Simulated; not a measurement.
# SrPdSn3, a composed functional: a self-consistent calculation at fixed positions

Program: an electronic-structure code (development build), plane waves with its own PAW datasets. The cell is strained, with displaced atoms. It was generated, and needn't be a real material.

## Input

Lengths are in Å, energies in eV and positions fractional. Keys for the starting density, mixing and convergence are left out.

```yaml
crystal:
  lattice:
    - [-0.031278, 4.941529, 0.042904]
    - [4.813343, -0.031278, 0.067813]
    - [2.31154, 2.404831, -5.774963]
  atoms:
    - { symbol: Sr, position: [0.007248, 0.007739, 0.005752], spin: 0.0 }
    - { symbol: Pd, position: [0.67611, 0.659756, 0.705112], spin: 1.0 }
    - { symbol: Sn, position: [0.723879, 0.220941, 0.541193], spin: 0.0 }
    - { symbol: Sn, position: [0.292687, 0.762417, 0.499871], spin: 0.0 }
    - { symbol: Sn, position: [0.399094, 0.430347, 0.196037], spin: 0.0 }
kpoints:
  mp_grid: { grid: [2, 2, 2], shift: [0, 0, 0] }
magnetization:
  spin_polarized: true
scf:
  occupations: { method: fermi_dirac }
hamiltonian:
  pseudopotentials: { kind: paw }
  xc: { preset: r2scan0, exx: 0.35 }
basis:
  ecutwfc: 500
```

## Result

The hybrid ran on the mesh above. Its free energy and density were then corrected to a 4×4×3 mesh, by adding the change that an r2SCAN run showed between the two meshes.

- Free energy: -28657.2703 eV per cell, -5731.4541 eV per atom (its zero depends on the PAW datasets)
- Valence electrons: 70
- k-points at the start of the run: 8
- Spin: collinear
- Total spin moment of the cell: about 0.3 μB

Electrons near each atom are the smooth valence density's integral over a sphere (radii in Å: Sr 1.40, Pd 1.40, Sn 1.40). The spheres may overlap, only waves up to 11 Å⁻¹ are summed, and the values aren't ionic charges. The spin moments are the program's own, from other spheres that don't overlap.

| Atom | Electrons | Spin moment, μB |
|---|---|---|
| Sr 1 | 7.93 | 0.00 |
| Pd 2 | 17.46 | 0.03 |
| Sn 3 | 12.26 | 0.01 |
| Sn 4 | 12.23 | 0.04 |
| Sn 5 | 12.22 | 0.00 |

Long-wave Fourier components of the smooth valence density, as its integral over the cell times exp(-iG·r), in electrons:

| h k l | d, Å | Re | Im |
|---|---|---|---|
| 0 0 1 | 5.828 | -16.1 | 6.91 |
| 1 0 0 | 4.578 | -13.3 | 6.89 |
| 1 0 1 | 4.520 | -11.4 | -4.91 |
| 0 1 0 | 4.492 | -8.33 | 7.77 |
| 0 1 1 | 4.404 | -10.7 | -4.02 |
| 1 -1 0 | 3.470 | 9.04 | 2.37 |
| 1 1 1 | 3.425 | 8.97 | -3.11 |
| 1 0 -1 | 3.080 | 24.5 | -5.40 |
| 0 1 -1 | 3.065 | 12.8 | -5.80 |
| 1 0 2 | 3.028 | 17.5 | 1.10 |
| 1 1 0 | 2.995 | 17.7 | -3.33 |
| 1 -1 1 | 2.992 | 22.3 | 0.64 |
| 0 1 2 | 2.982 | 16.6 | 2.23 |
| 1 -1 -1 | 2.971 | 17.0 | -2.22 |

This state isn't known to be the ground state.
